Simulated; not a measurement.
# Nb6Pt2, ωPBEh: a self-consistent calculation at fixed positions

Program: an electronic-structure code (development build), plane waves with its own PAW datasets. The cell is strained, with displaced atoms. It was generated, and needn't be a real material.

## Input

Lengths are in Å, energies in eV and positions fractional. Keys for the starting density, mixing and convergence are left out.

```yaml
crystal:
  lattice:
    - [5.138644, 0.006097, 0.000724]
    - [0.006097, 5.145956, -0.02972]
    - [0.000724, -0.02972, 5.121606]
  atoms:
    - { symbol: Nb, position: [0.241879, 0.008622, 0.510078] }
    - { symbol: Nb, position: [0.521619, 0.756389, 0.001998] }
    - { symbol: Nb, position: [0.737368, 0.028289, 0.518199] }
    - { symbol: Nb, position: [0.515676, 0.257201, 0.040177] }
    - { symbol: Nb, position: [0.992124, 0.471894, 0.741814] }
    - { symbol: Nb, position: [0.015747, 0.515878, 0.237889] }
    - { symbol: Pt, position: [0.998889, 0.986241, 0.988862] }
    - { symbol: Pt, position: [0.507558, 0.51479, 0.479726] }
kpoints:
  mp_grid: { grid: [2, 2, 2], shift: [0, 0, 0] }
magnetization:
  spin_polarized: false
scf:
  occupations: { method: cold, width: 0.2629 }
hamiltonian:
  pseudopotentials: { kind: paw }
  xc: wpbeh
basis:
  ecutwfc: 420
```

## Result

The hybrid ran on the mesh above. Its free energy and density were then corrected to a 4×4×4 mesh, by adding the change that a PBE run showed between the two meshes.

- Free energy: -52347.8375 eV per cell, -6543.4797 eV per atom (its zero depends on the PAW datasets)
- Valence electrons: 114
- k-points at the start of the run: 8
- Spin: not polarised

Electrons near each atom are the smooth valence density's integral over a sphere (radii in Å: Nb 1.40, Pt 1.40). The spheres may overlap, only waves up to 11 Å⁻¹ are summed, and the values aren't ionic charges.

| Atom | Electrons |
|---|---|
| Nb 1 | 11.50 |
| Nb 2 | 11.49 |
| Nb 3 | 11.57 |
| Nb 4 | 11.55 |
| Nb 5 | 11.52 |
| Nb 6 | 11.51 |
| Pt 7 | 17.25 |
| Pt 8 | 17.27 |

Long-wave Fourier components of the smooth valence density, as the integral over the cell of the density times exp(-iG·r), in electrons:

| h k l | d, Å | Re | Im |
|---|---|---|---|
| 0 1 0 | 5.146 | 0.01 | -0.49 |
| 1 0 0 | 5.139 | -0.18 | 2.70 |
| 0 0 1 | 5.121 | 0.08 | -1.68 |
| 0 1 -1 | 3.651 | 8.06 | -1.88 |
| 1 1 0 | 3.640 | 9.63 | -0.78 |
| 1 -1 0 | 3.632 | 8.01 | 0.34 |
| 1 0 1 | 3.628 | 8.21 | 6.01 |
| 1 0 -1 | 3.627 | 10.9 | -3.30 |
| 0 1 1 | 3.609 | 9.20 | 6.23 |
| 1 1 -1 | 2.978 | -4.74 | 3.30 |
| 1 -1 1 | 2.974 | -1.48 | -1.65 |
| 1 1 1 | 2.956 | 2.87 | 1.83 |
| 1 -1 -1 | 2.951 | 3.77 | -0.36 |
| 0 2 0 | 2.573 | 28.7 | -0.90 |

This state isn't known to be the ground state.
